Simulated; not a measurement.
# Pb2F2Cl2, r2SCAN: a self-consistent calculation at fixed positions

Program: an electronic-structure code (development build), plane waves with its own PAW datasets. The cell matches entry 1536802 of the Crystallography Open Database, at 0.983 times its volume per atom.

## Input

Lengths are in Å, energies in eV and positions fractional. Keys for the starting density, mixing and convergence are left out.

```yaml
crystal:
  lattice:
    - [4.083337, 0.0, 0.0]
    - [0.0, 4.083337, 0.0]
    - [0.0, 0.0, 7.186164]
  atoms:
    - { symbol: Pb, position: [0.25, 0.25, 0.2055] }
    - { symbol: Pb, position: [0.75, 0.75, 0.7945] }
    - { symbol: F, position: [0.75, 0.25, 0.0] }
    - { symbol: F, position: [0.25, 0.75, 0.0] }
    - { symbol: Cl, position: [0.25, 0.25, 0.6485] }
    - { symbol: Cl, position: [0.75, 0.75, 0.3515] }
kpoints:
  mp_grid: { grid: [5, 5, 3], shift: [0.5, 0.5, 0.0] }
magnetization:
  spin_polarized: false
scf:
  occupations: { method: fermi_dirac }
  lower_state_search: "off"
hamiltonian:
  pseudopotentials: { kind: paw }
  xc: r2scan
basis:
  ecutwfc: 500
```

## Result

- Free energy: -27634.6560 eV per cell, -4605.7760 eV per atom (its zero depends on the PAW datasets)
- Energy extrapolated to zero smearing: -27634.6560 eV per cell
- Valence electrons: 56
- k-points at the start of the run: 12
- Spin: not polarised

Electrons near each atom are the smooth valence density's integral over a sphere (radii in Å: Pb 1.40, F 0.96, Cl 1.28). The spheres may overlap, only waves up to 11 Å⁻¹ are summed, and the values aren't ionic charges.

| Atom | Electrons |
|---|---|
| Pb 1 | 11.73 |
| Pb 2 | 11.73 |
| F 3 | 6.72 |
| F 4 | 6.72 |
| Cl 5 | 6.23 |
| Cl 6 | 6.23 |

Long-wave Fourier components of the smooth valence density, as its integral over the cell times exp(-iG·r), in electrons:

| h k l | d, Å | Re | Im |
|---|---|---|---|
| 0 0 1 | 7.186 | 12.7 | 0.00 |
| 0 0 2 | 3.593 | -5.41 | 0.00 |
| 0 1 1 | 3.550 | -9.59 | 0.00 |
| 0 1 -1 | 3.550 | 9.59 | 0.00 |
| 1 0 1 | 3.550 | -9.59 | 0.00 |
| 1 0 -1 | 3.550 | 9.59 | 0.00 |
| 1 1 0 | 2.887 | -10.2 | 0.00 |
| 1 -1 0 | 2.887 | 10.2 | 0.00 |
| 0 1 2 | 2.697 | -12.7 | 0.00 |
| 0 1 -2 | 2.697 | 12.7 | 0.00 |
| 1 0 2 | 2.697 | -12.7 | 0.00 |
| 1 0 -2 | 2.697 | 12.7 | 0.00 |
| 1 1 1 | 2.679 | 10.2 | 0.00 |
| 1 1 -1 | 2.679 | 10.2 | 0.00 |

This state isn't known to be the ground state.
